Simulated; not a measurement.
# Rb4Mn2Na2O8, PBE: a self-consistent calculation at fixed positions

Program: an electronic-structure code (development build), plane waves with its own PAW datasets. The cell is a slab in vacuum. It was generated, and needn't be a real material.

## Input

Lengths are in Å, energies in eV and positions fractional. Keys for the starting density, mixing and convergence are left out.

```yaml
crystal:
  lattice:
    - [6.041122, 0.0, 0.0]
    - [0.136621, 7.749733, 0.0]
    - [0.0, 0.0, 18.693644]
  atoms:
    - { symbol: Rb, position: [0.24498, 0.515771, 0.248298] }
    - { symbol: Rb, position: [0.750743, 0.501496, 0.065371] }
    - { symbol: Rb, position: [0.247102, 0.825387, 0.111637] }
    - { symbol: Rb, position: [0.752415, 0.177291, 0.201102] }
    - { symbol: Mn, position: [0.251269, 0.263811, 0.085082] }
    - { symbol: Mn, position: [0.756242, 0.757102, 0.221939] }
    - { symbol: Na, position: [0.245473, 0.024178, 0.266561] }
    - { symbol: Na, position: [0.732333, 0.969696, 0.04299] }
    - { symbol: O, position: [0.247935, 0.472078, 0.090824] }
    - { symbol: O, position: [0.751063, 0.525082, 0.211603] }
    - { symbol: O, position: [0.250029, 0.186778, 0.168199] }
    - { symbol: O, position: [0.754272, 0.825316, 0.137639] }
    - { symbol: O, position: [0.015163, 0.190539, 0.039186] }
    - { symbol: O, position: [0.526324, 0.823572, 0.264429] }
    - { symbol: O, position: [0.98679, 0.825582, 0.259604] }
    - { symbol: O, position: [0.4797, 0.186438, 0.040706] }
kpoints:
  mp_grid: { grid: [3, 3, 1], shift: [0.5, 0.0, 0.0] }
magnetization:
  spin_polarized: false
scf:
  occupations: { method: fermi_dirac }
  lower_state_search: "off"
hamiltonian:
  pseudopotentials: { kind: paw }
  xc: pbe
basis:
  ecutwfc: 420
```

## Result

- Free energy: -28383.2591 eV per cell, -1773.9537 eV per atom (its zero depends on the PAW datasets)
- Energy extrapolated to zero smearing: -28383.0027 eV per cell
- Valence electrons: 132
- k-points at the start of the run: 5
- Spin: not polarised

Electrons near each atom are the smooth valence density's integral over a sphere (radii in Å: Rb 1.40, Mn 1.40, Na 1.40, O 0.95). The spheres may overlap, only waves up to 11 Å⁻¹ are summed, and the values aren't ionic charges.

| Atom | Electrons |
|---|---|
| Rb 1 | 7.47 |
| Rb 2 | 7.48 |
| Rb 3 | 7.48 |
| Rb 4 | 7.48 |
| Mn 5 | 17.40 |
| Mn 6 | 17.29 |
| Na 7 | 8.41 |
| Na 8 | 8.43 |
| O 9 | 5.72 |
| O 10 | 5.58 |
| O 11 | 5.71 |
| O 12 | 5.74 |
| O 13 | 5.57 |
| O 14 | 5.67 |
| O 15 | 5.70 |
| O 16 | 5.63 |

Long-wave Fourier components of the smooth valence density, as its integral over the cell times exp(-iG·r), in electrons:

| h k l | d, Å | Re | Im |
|---|---|---|---|
| 0 0 1 | 18.694 | 64.5 | -93.3 |
| 0 0 2 | 9.347 | -23.6 | -61.9 |
| 0 1 0 | 7.750 | 10.5 | 0.38 |
| 0 1 1 | 7.159 | 15.1 | -23.0 |
| 0 1 -1 | 7.159 | -8.78 | -9.46 |
| 0 0 3 | 6.231 | -10.9 | -2.26 |
| 1 0 0 | 6.040 | 0.61 | 0.21 |
| 0 1 2 | 5.966 | -12.2 | -29.1 |
| 0 1 -2 | 5.966 | 8.03 | -30.5 |
| 1 0 1 | 5.748 | 1.21 | -2.51 |
| 1 0 -1 | 5.748 | -1.82 | -0.39 |
| 1 0 2 | 5.073 | -3.50 | -7.34 |
| 1 0 -2 | 5.073 | 0.00 | -6.78 |
| 0 1 3 | 4.856 | -22.9 | -4.21 |

This state isn't known to be the ground state.
